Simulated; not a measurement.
# Tl6I2O2N, PBE: a self-consistent calculation at fixed positions

Program: an electronic-structure code (development build), plane waves with its own PAW datasets. The cell is a crystal's, with a point defect. It was generated, and needn't be a real material.

## Input

Lengths are in Å, energies in eV and positions fractional. Keys for the starting density, mixing and convergence are left out.

```yaml
crystal:
  lattice:
    - [3.57498, 6.191259, 0.006436]
    - [-3.581886, 6.195246, -0.001935]
    - [0.00745, 0.002312, 6.366836]
  atoms:
    - { symbol: Tl, position: [0.154079, 0.161026, 0.2556] }
    - { symbol: Tl, position: [0.830803, 0.319294, 0.772249] }
    - { symbol: Tl, position: [0.683636, 0.169439, 0.2598] }
    - { symbol: Tl, position: [0.834624, 0.855474, 0.749533] }
    - { symbol: Tl, position: [0.156643, 0.680079, 0.249606] }
    - { symbol: Tl, position: [0.315604, 0.840549, 0.749133] }
    - { symbol: I, position: [0.670798, 0.663507, 0.246602] }
    - { symbol: I, position: [0.325764, 0.33805, 0.742147] }
    - { symbol: O, position: [0.007275, 0.009598, 0.007185] }
    - { symbol: O, position: [0.984941, 0.012182, 0.488645] }
    - { symbol: "N", position: [0.98747, 0.531158, 0.020032] }
kpoints:
  mp_grid: { grid: [3, 3, 3], shift: [0.0, 0.5, 0.5] }
magnetization:
  spin_polarized: false
scf:
  occupations: { method: fermi_dirac }
  lower_state_search: "off"
hamiltonian:
  pseudopotentials: { kind: paw }
  xc: pbe
basis:
  ecutwfc: 420
```

## Result

- Free energy: -85205.7940 eV per cell, -7745.9813 eV per atom (its zero depends on the PAW datasets)
- Energy extrapolated to zero smearing: -85205.7312 eV per cell
- Valence electrons: 129
- k-points at the start of the run: 14
- Spin: not polarised

Electrons near each atom are the smooth valence density's integral over a sphere (radii in Å: Tl 1.40, I 1.40, O 0.95, N 1.02). The spheres may overlap, only waves up to 11 Å⁻¹ are summed, and the values aren't ionic charges.

| Atom | Electrons |
|---|---|
| Tl 1 | 11.22 |
| Tl 2 | 11.21 |
| Tl 3 | 11.22 |
| Tl 4 | 11.20 |
| Tl 5 | 11.21 |
| Tl 6 | 11.18 |
| I 7 | 15.02 |
| I 8 | 15.04 |
| O 9 | 5.53 |
| O 10 | 5.52 |
| N 11 | 4.40 |

Long-wave Fourier components of the smooth valence density, as its integral over the cell times exp(-iG·r), in electrons:

| h k l | d, Å | Re | Im |
|---|---|---|---|
| 0 0 1 | 6.367 | 4.56 | -1.31 |
| 0 1 0 | 6.200 | 5.80 | -0.91 |
| 1 0 0 | 6.194 | 16.3 | 1.27 |
| 1 1 0 | 6.193 | 8.00 | 0.27 |
| 0 1 -1 | 4.446 | -12.7 | 0.08 |
| 1 0 1 | 4.445 | 13.4 | -0.78 |
| 1 1 1 | 4.441 | -12.3 | -1.95 |
| 0 1 1 | 4.438 | 2.73 | 2.37 |
| 1 1 -1 | 4.438 | 5.35 | -2.34 |
| 1 0 -1 | 4.434 | -3.22 | 3.41 |
| 1 -1 0 | 3.578 | 13.3 | 0.49 |
| 1 2 0 | 3.578 | 20.8 | -2.78 |
| 2 1 0 | 3.575 | 13.4 | 1.74 |
| 0 0 2 | 3.183 | -52.2 | 1.13 |

This state isn't known to be the ground state.
